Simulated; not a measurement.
# Pd2F4, B3LYP: a self-consistent calculation at fixed positions

Program: an electronic-structure code (development build), plane waves with its own PAW datasets. The cell matches entry 2310524 of the Crystallography Open Database, at 0.980 times its volume per atom.

## Input

Lengths are in Å, energies in eV and positions fractional. Keys for the starting density, mixing and convergence are left out.

```yaml
crystal:
  lattice:
    - [4.922091, 0.0, 0.0]
    - [0.0, 4.922091, 0.0]
    - [0.0, 0.0, 3.365812]
  atoms:
    - { symbol: Pd, position: [0.0, 0.0, 0.0], spin: 1.0 }
    - { symbol: Pd, position: [0.5, 0.5, 0.5], spin: -1.0 }
    - { symbol: F, position: [0.31, 0.31, 0.0], spin: 0.0 }
    - { symbol: F, position: [0.19, 0.81, 0.5], spin: 0.0 }
    - { symbol: F, position: [0.69, 0.69, 0.0], spin: 0.0 }
    - { symbol: F, position: [0.81, 0.19, 0.5], spin: 0.0 }
kpoints:
  mp_grid: { grid: [4, 4, 5], shift: [0, 0, 0] }
magnetization:
  spin_polarized: true
scf:
  occupations: { method: fermi_dirac }
hamiltonian:
  pseudopotentials: { kind: paw }
  xc: b3lyp
basis:
  ecutwfc: 420
```

## Result

- Free energy: -17211.1168 eV per cell, -2868.5195 eV per atom (its zero depends on the PAW datasets)
- Energy extrapolated to zero smearing: -17211.1168 eV per cell
- Valence electrons: 64
- k-points at the start of the run: 21
- Spin: collinear
- Total spin moment of the cell: about 0.0 μB

Electrons near each atom are the smooth valence density's integral over a sphere (radii in Å: Pd 1.40, F 0.96). The spheres may overlap, only waves up to 11 Å⁻¹ are summed, and the values aren't ionic charges. The spin moments are the program's own, from other spheres that don't overlap.

| Atom | Electrons | Spin moment, μB |
|---|---|---|
| Pd 1 | 16.96 | 1.40 |
| Pd 2 | 16.96 | -1.40 |
| F 3 | 6.74 | -0.07 |
| F 4 | 6.74 | 0.07 |
| F 5 | 6.74 | -0.07 |
| F 6 | 6.74 | 0.07 |

Long-wave Fourier components of the smooth valence density, as its integral over the cell times exp(-iG·r), in electrons:

| h k l | d, Å | Re | Im |
|---|---|---|---|
| 1 1 0 | 3.480 | 28.5 | 0.00 |
| 1 -1 0 | 3.480 | 28.5 | 0.00 |
| 0 1 1 | 2.778 | 14.0 | 0.00 |
| 0 1 -1 | 2.778 | 14.0 | 0.00 |
| 1 0 1 | 2.778 | 14.0 | 0.00 |
| 1 0 -1 | 2.778 | 14.0 | 0.00 |
| 0 2 0 | 2.461 | 5.27 | 0.00 |
| 2 0 0 | 2.461 | 5.27 | 0.00 |
| 1 1 1 | 2.420 | -16.5 | 0.00 |
| 1 1 -1 | 2.420 | -16.5 | 0.00 |
| 1 -1 1 | 2.420 | 16.5 | 0.00 |
| 1 -1 -1 | 2.420 | 16.5 | 0.00 |
| 1 2 0 | 2.201 | 11.2 | 0.00 |
| 1 -2 0 | 2.201 | -11.2 | 0.00 |

This state isn't known to be the ground state.
